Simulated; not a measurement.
# Cr4Si2Se8, r2SCAN: a self-consistent calculation at fixed positions

Program: an electronic-structure code (development build), plane waves with its own PAW datasets. The cell is a known structure type with other elements put in, at an estimated volume. It was generated, and needn't be a real material.

## Input

Lengths are in Å, energies in eV and positions fractional. Keys for the starting density, mixing and convergence are left out.

```yaml
crystal:
  lattice:
    - [-3.555562, 0.0, 5.978224]
    - [3.555562, 0.0, 5.978224]
    - [3.555562, 6.963867, 0.0]
  atoms:
    - { symbol: Cr, position: [0.48148, 0.48148, 0.25] }
    - { symbol: Cr, position: [0.76852, 0.76852, 0.25] }
    - { symbol: Cr, position: [0.51852, 0.51852, 0.75] }
    - { symbol: Cr, position: [0.23148, 0.23148, 0.75] }
    - { symbol: Si, position: [0.125, 0.125, 0.25] }
    - { symbol: Si, position: [0.875, 0.875, 0.75] }
    - { symbol: Se, position: [0.3222, 0.1386, 0.0968] }
    - { symbol: Se, position: [0.1386, 0.3222, 0.4032] }
    - { symbol: Se, position: [0.2646, 0.7746, 0.4032] }
    - { symbol: Se, position: [0.7746, 0.2646, 0.0968] }
    - { symbol: Se, position: [0.6778, 0.8614, 0.9032] }
    - { symbol: Se, position: [0.8614, 0.6778, 0.5968] }
    - { symbol: Se, position: [0.7354, 0.2254, 0.5968] }
    - { symbol: Se, position: [0.2254, 0.7354, 0.9032] }
kpoints:
  mp_grid: { grid: [3, 3, 3], shift: [0.0, 0.0, 0.0] }
magnetization:
  spin_polarized: false
scf:
  occupations: { method: fermi_dirac }
  lower_state_search: "off"
hamiltonian:
  pseudopotentials: { kind: paw }
  xc: r2scan
basis:
  ecutwfc: 500
```

## Result

- Free energy: -58624.6012 eV per cell, -4187.4715 eV per atom (its zero depends on the PAW datasets)
- Energy extrapolated to zero smearing: -58624.2655 eV per cell
- Valence electrons: 192
- k-points at the start of the run: 8
- Spin: not polarised

Electrons near each atom are the smooth valence density's integral over a sphere (radii in Å: Cr 1.40, Si 1.40, Se 1.40). The spheres may overlap, only waves up to 11 Å⁻¹ are summed, and the values aren't ionic charges.

| Atom | Electrons |
|---|---|
| Cr 1 | 13.02 |
| Cr 2 | 13.02 |
| Cr 3 | 13.02 |
| Cr 4 | 13.02 |
| Si 5 | 5.14 |
| Si 6 | 5.14 |
| Se 7 | 15.40 |
| Se 8 | 15.40 |
| Se 9 | 15.40 |
| Se 10 | 15.40 |
| Se 11 | 15.40 |
| Se 12 | 15.40 |
| Se 13 | 15.40 |
| Se 14 | 15.40 |

Long-wave Fourier components of the smooth valence density, as its integral over the cell times exp(-iG·r), in electrons:

| h k l | d, Å | Re | Im |
|---|---|---|---|
| 0 1 0 | 5.597 | -10.0 | 0.00 |
| 0 1 1 | 5.597 | 10.0 | 0.00 |
| 1 0 0 | 5.597 | -10.0 | 0.00 |
| 1 0 -1 | 5.597 | -10.0 | 0.00 |
| 1 1 1 | 4.536 | -8.87 | 0.00 |
| 1 1 -1 | 4.536 | 8.87 | 0.00 |
| 0 1 2 | 3.697 | -24.0 | 0.00 |
| 0 1 -1 | 3.697 | 24.0 | 0.00 |
| 1 0 1 | 3.697 | -24.0 | 0.00 |
| 1 0 -2 | 3.697 | -24.0 | 0.00 |
| 0 0 2 | 3.482 | -10.6 | 0.00 |
| 1 2 0 | 3.373 | -40.3 | 0.00 |
| 1 2 1 | 3.373 | -40.3 | 0.00 |
| 2 1 0 | 3.373 | -40.3 | 0.00 |

This state isn't known to be the ground state.
